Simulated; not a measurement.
# Ag2Te4SiGa, PBE: a self-consistent calculation at fixed positions

Program: an electronic-structure code (development build), plane waves with its own PAW datasets. The cell is a crystal's, with a point defect. It was generated, and needn't be a real material.

## Input

Lengths are in Å, energies in eV and positions fractional. Keys for the starting density, mixing and convergence are left out.

```yaml
crystal:
  lattice:
    - [0.045275, 6.280849, -0.19947]
    - [6.172814, 0.045275, 0.008706]
    - [3.100779, 3.352444, -5.965013]
  atoms:
    - { symbol: Ag, position: [0.969615, 0.027107, 0.988355] }
    - { symbol: Ag, position: [0.764543, 0.292245, 0.46847] }
    - { symbol: Te, position: [0.361484, 0.347212, 0.813791] }
    - { symbol: Te, position: [0.682175, 0.161861, 0.230434] }
    - { symbol: Te, position: [0.816787, 0.863735, 0.757907] }
    - { symbol: Te, position: [0.221039, 0.64831, 0.201801] }
    - { symbol: Si, position: [0.483553, 0.448544, 0.008333] }
    - { symbol: Ga, position: [0.234101, 0.772322, 0.536434] }
kpoints:
  mp_grid: { grid: [4, 4, 3], shift: [0.5, 0.0, 0.5] }
magnetization:
  spin_polarized: false
scf:
  occupations: { method: methfessel_paxton, width: 0.2718 }
  lower_state_search: "off"
hamiltonian:
  pseudopotentials: { kind: paw }
  xc: pbe
basis:
  ecutwfc: 420
```

## Result

- Free energy: -47517.5718 eV per cell, -5939.6965 eV per atom (its zero depends on the PAW datasets)
- Energy extrapolated to zero smearing: -47517.5660 eV per cell
- Valence electrons: 119
- k-points at the start of the run: 24
- Spin: not polarised

Electrons near each atom are the smooth valence density's integral over a sphere (radii in Å: Ag 1.40, Te 1.40, Si 1.40, Ga 1.40). The spheres may overlap, only waves up to 11 Å⁻¹ are summed, and the values aren't ionic charges.

| Atom | Electrons |
|---|---|
| Ag 1 | 18.33 |
| Ag 2 | 18.17 |
| Te 3 | 14.37 |
| Te 4 | 14.38 |
| Te 5 | 14.21 |
| Te 6 | 14.22 |
| Si 7 | 3.73 |
| Ga 8 | 11.83 |

Long-wave Fourier components of the smooth valence density, as its integral over the cell times exp(-iG·r), in electrons:

| h k l | d, Å | Re | Im |
|---|---|---|---|
| 0 0 1 | 5.861 | 3.55 | -0.04 |
| 1 0 1 | 5.682 | 10.3 | -6.25 |
| 0 1 0 | 5.469 | 11.2 | -9.87 |
| 0 1 1 | 5.454 | 5.89 | 4.05 |
| 1 0 0 | 5.388 | 9.99 | 9.08 |
| 1 1 1 | 4.431 | -9.71 | -6.06 |
| 1 -1 0 | 4.367 | -8.35 | 9.16 |
| 1 1 2 | 3.610 | 31.1 | -41.7 |
| 1 -1 1 | 3.583 | 41.5 | 52.1 |
| 1 1 0 | 3.464 | 43.7 | 31.8 |
| 1 -1 -1 | 3.425 | 33.8 | -29.7 |
| 1 0 2 | 3.416 | 8.44 | -0.59 |
| 0 1 -1 | 3.307 | 16.4 | -4.42 |
| 0 1 2 | 3.296 | 24.3 | -7.72 |

This state isn't known to be the ground state.
